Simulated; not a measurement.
# Si2Os2Dy, PBE: a self-consistent calculation at fixed positions

Program: an electronic-structure code (development build), plane waves with its own PAW datasets. The cell is a known structure type with other elements put in, then strained and with its atoms displaced. It was generated, and needn't be a real material.

## Input

Lengths are in Å, energies in eV and positions fractional. Keys for the starting density, mixing and convergence are left out.

```yaml
crystal:
  lattice:
    - [0.093149, 4.260809, -0.067435]
    - [4.289245, 0.093149, 0.139917]
    - [2.025212, 2.256978, -4.99831]
  atoms:
    - { symbol: Si, position: [0.390514, 0.35448, 0.273225] }
    - { symbol: Si, position: [0.578166, 0.605782, 0.789126] }
    - { symbol: Os, position: [0.734946, 0.284641, 0.490493] }
    - { symbol: Os, position: [0.2852, 0.718383, 0.503462] }
    - { symbol: Dy, position: [0.998338, 0.979046, 0.0212] }
kpoints:
  mp_grid: { grid: [5, 5, 4], shift: [0.5, 0.5, 0.0] }
magnetization:
  spin_polarized: false
scf:
  occupations: { method: fermi_dirac }
  lower_state_search: "off"
hamiltonian:
  pseudopotentials: { kind: paw }
  xc: pbe
basis:
  ecutwfc: 420
```

## Result

- Free energy: -34644.2511 eV per cell, -6928.8502 eV per atom (its zero depends on the PAW datasets)
- Energy extrapolated to zero smearing: -34643.8302 eV per cell
- Valence electrons: 60
- k-points at the start of the run: 51
- Spin: not polarised

Electrons near each atom are the smooth valence density's integral over a sphere (radii in Å: Si 1.40, Os 1.40, Dy 1.40). The spheres may overlap, only waves up to 11 Å⁻¹ are summed, and the values aren't ionic charges.

| Atom | Electrons |
|---|---|
| Si 1 | 4.10 |
| Si 2 | 3.64 |
| Os 3 | 14.97 |
| Os 4 | 14.96 |
| Dy 5 | 17.84 |

Long-wave Fourier components of the smooth valence density, as its integral over the cell times exp(-iG·r), in electrons:

| h k l | d, Å | Re | Im |
|---|---|---|---|
| 0 0 1 | 5.024 | -9.30 | -2.77 |
| 0 1 0 | 4.035 | 7.34 | 1.68 |
| 1 0 1 | 3.967 | 17.1 | -1.80 |
| 1 0 0 | 3.872 | 8.11 | 0.07 |
| 0 1 1 | 3.846 | 15.7 | 0.23 |
| 1 1 1 | 3.088 | -3.49 | 1.18 |
| 1 -1 0 | 2.952 | -2.22 | -0.67 |
| 0 1 -1 | 2.727 | 16.5 | 3.29 |
| 1 0 2 | 2.677 | 8.49 | -3.18 |
| 1 1 0 | 2.659 | 27.5 | 0.55 |
| 1 -1 1 | 2.626 | 25.1 | -3.33 |
| 1 1 2 | 2.604 | 26.4 | -1.91 |
| 1 0 -1 | 2.590 | 13.6 | 1.64 |
| 0 1 2 | 2.556 | 9.85 | -1.75 |

This state isn't known to be the ground state.
